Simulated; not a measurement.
# Te2SrRu2, PBE: a self-consistent calculation at fixed positions

Program: an electronic-structure code (development build), plane waves with its own PAW datasets. The cell is a known structure type with other elements put in, then strained and with its atoms displaced. It was generated, and needn't be a real material.

## Input

Lengths are in Å, energies in eV and positions fractional. Keys for the starting density, mixing and convergence are left out.

```yaml
crystal:
  lattice:
    - [-0.015241, 4.531109, 0.008792]
    - [4.506979, -0.015241, -0.022259]
    - [2.276597, 2.245797, -6.285063]
  atoms:
    - { symbol: Te, position: [0.372138, 0.416547, 0.246697] }
    - { symbol: Te, position: [0.59859, 0.615551, 0.747991] }
    - { symbol: Sr, position: [0.953064, 0.009473, 0.00799] }
    - { symbol: Ru, position: [0.760801, 0.214063, 0.526802] }
    - { symbol: Ru, position: [0.214051, 0.722891, 0.497111] }
kpoints:
  mp_grid: { grid: [4, 4, 3], shift: [0.0, 0.0, 0.5] }
magnetization:
  spin_polarized: false
scf:
  occupations: { method: fermi_dirac }
  lower_state_search: "off"
hamiltonian:
  pseudopotentials: { kind: paw }
  xc: pbe
basis:
  ecutwfc: 420
```

## Result

- Free energy: -29262.3354 eV per cell, -5852.4671 eV per atom (its zero depends on the PAW datasets)
- Energy extrapolated to zero smearing: -29262.2659 eV per cell
- Valence electrons: 74
- k-points at the start of the run: 26
- Spin: not polarised

Electrons near each atom are the smooth valence density's integral over a sphere (radii in Å: Te 1.40, Sr 1.40, Ru 1.40). The spheres may overlap, only waves up to 11 Å⁻¹ are summed, and the values aren't ionic charges.

| Atom | Electrons |
|---|---|
| Te 1 | 14.20 |
| Te 2 | 14.22 |
| Sr 3 | 7.99 |
| Ru 4 | 14.97 |
| Ru 5 | 15.00 |

Long-wave Fourier components of the smooth valence density, as its integral over the cell times exp(-iG·r), in electrons:

| h k l | d, Å | Re | Im |
|---|---|---|---|
| 0 0 1 | 6.278 | -20.1 | 1.73 |
| 1 0 0 | 4.267 | -8.29 | 0.49 |
| 1 0 1 | 4.257 | -15.3 | -0.13 |
| 0 1 1 | 4.255 | -6.00 | 0.69 |
| 0 1 0 | 4.229 | -12.2 | 1.67 |
| 1 -1 0 | 3.206 | 3.96 | 7.95 |
| 1 1 1 | 3.185 | 4.49 | -2.97 |
| 0 0 2 | 3.139 | 4.73 | -4.12 |
| 0 1 2 | 3.082 | 16.8 | -1.93 |
| 1 0 -1 | 3.080 | 15.7 | 2.36 |
| 1 0 2 | 3.069 | 25.3 | 2.23 |
| 0 1 -1 | 3.052 | 13.2 | -1.99 |
| 1 -1 -1 | 2.867 | 21.0 | 0.62 |
| 1 1 2 | 2.845 | 17.6 | 2.73 |

This state isn't known to be the ground state.
